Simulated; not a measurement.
# YOs2Si2, a composed functional: a self-consistent calculation at fixed positions

Program: an electronic-structure code (development build), plane waves with its own PAW datasets. The cell matches entry 1538234 of the Crystallography Open Database, at 1.034 times its volume per atom.

## Input

Lengths are in Å, energies in eV and positions fractional. Keys for the starting density, mixing and convergence are left out.

```yaml
crystal:
  lattice:
    - [0.0, 4.182128, 0.0]
    - [4.182128, 0.0, 0.0]
    - [2.091064, 2.091064, -4.900151]
  atoms:
    - { symbol: "Y", position: [0.0, 0.0, 0.0] }
    - { symbol: Os, position: [0.75, 0.25, 0.5] }
    - { symbol: Os, position: [0.25, 0.75, 0.5] }
    - { symbol: Si, position: [0.375, 0.375, 0.25] }
    - { symbol: Si, position: [0.625, 0.625, 0.75] }
kpoints:
  mp_grid: { grid: [3, 3, 2], shift: [0, 0, 0] }
magnetization:
  spin_polarized: false
scf:
  occupations: { method: fermi_dirac }
hamiltonian:
  pseudopotentials: { kind: paw }
  xc:
    exchange: pbe
    correlation: pbe
    exx: [{ coeff: 0.169, omega: 0.912 }, { coeff: 0.125 }]
basis:
  ecutwfc: 420
```

## Result

The hybrid ran on the mesh above. Its free energy and density were then corrected to a 5×5×4 mesh, by adding the change that a PBE run showed between the two meshes.

- Free energy: -27894.5587 eV per cell, -5578.9117 eV per atom (its zero depends on the PAW datasets)
- Valence electrons: 51
- k-points at the start of the run: 8
- Spin: not polarised

Electrons near each atom are the smooth valence density's integral over a sphere (radii in Å: Y 1.40, Os 1.40, Si 1.40). The spheres may overlap, only waves up to 11 Å⁻¹ are summed, and the values aren't ionic charges.

| Atom | Electrons |
|---|---|
| Y 1 | 8.81 |
| Os 2 | 15.07 |
| Os 3 | 15.07 |
| Si 4 | 4.01 |
| Si 5 | 4.01 |

Long-wave Fourier components of the smooth valence density, as its integral over the cell times exp(-iG·r), in electrons:

| h k l | d, Å | Re | Im |
|---|---|---|---|
| 0 0 1 | 4.900 | -17.8 | 0.00 |
| 0 1 0 | 3.846 | 4.07 | 0.00 |
| 0 1 1 | 3.846 | 4.06 | 0.00 |
| 1 0 0 | 3.846 | 4.07 | 0.00 |
| 1 0 1 | 3.846 | 4.06 | 0.00 |
| 1 1 1 | 2.957 | -10.8 | 0.00 |
| 1 -1 0 | 2.957 | -10.7 | 0.00 |
| 0 1 2 | 2.574 | 5.18 | 0.00 |
| 0 1 -1 | 2.574 | 5.18 | 0.00 |
| 1 0 2 | 2.574 | 5.18 | 0.00 |
| 1 0 -1 | 2.574 | 5.18 | 0.00 |
| 1 1 0 | 2.532 | 19.0 | 0.00 |
| 1 1 2 | 2.532 | 19.0 | 0.00 |
| 1 -1 1 | 2.532 | 19.0 | 0.00 |

This state isn't known to be the ground state.
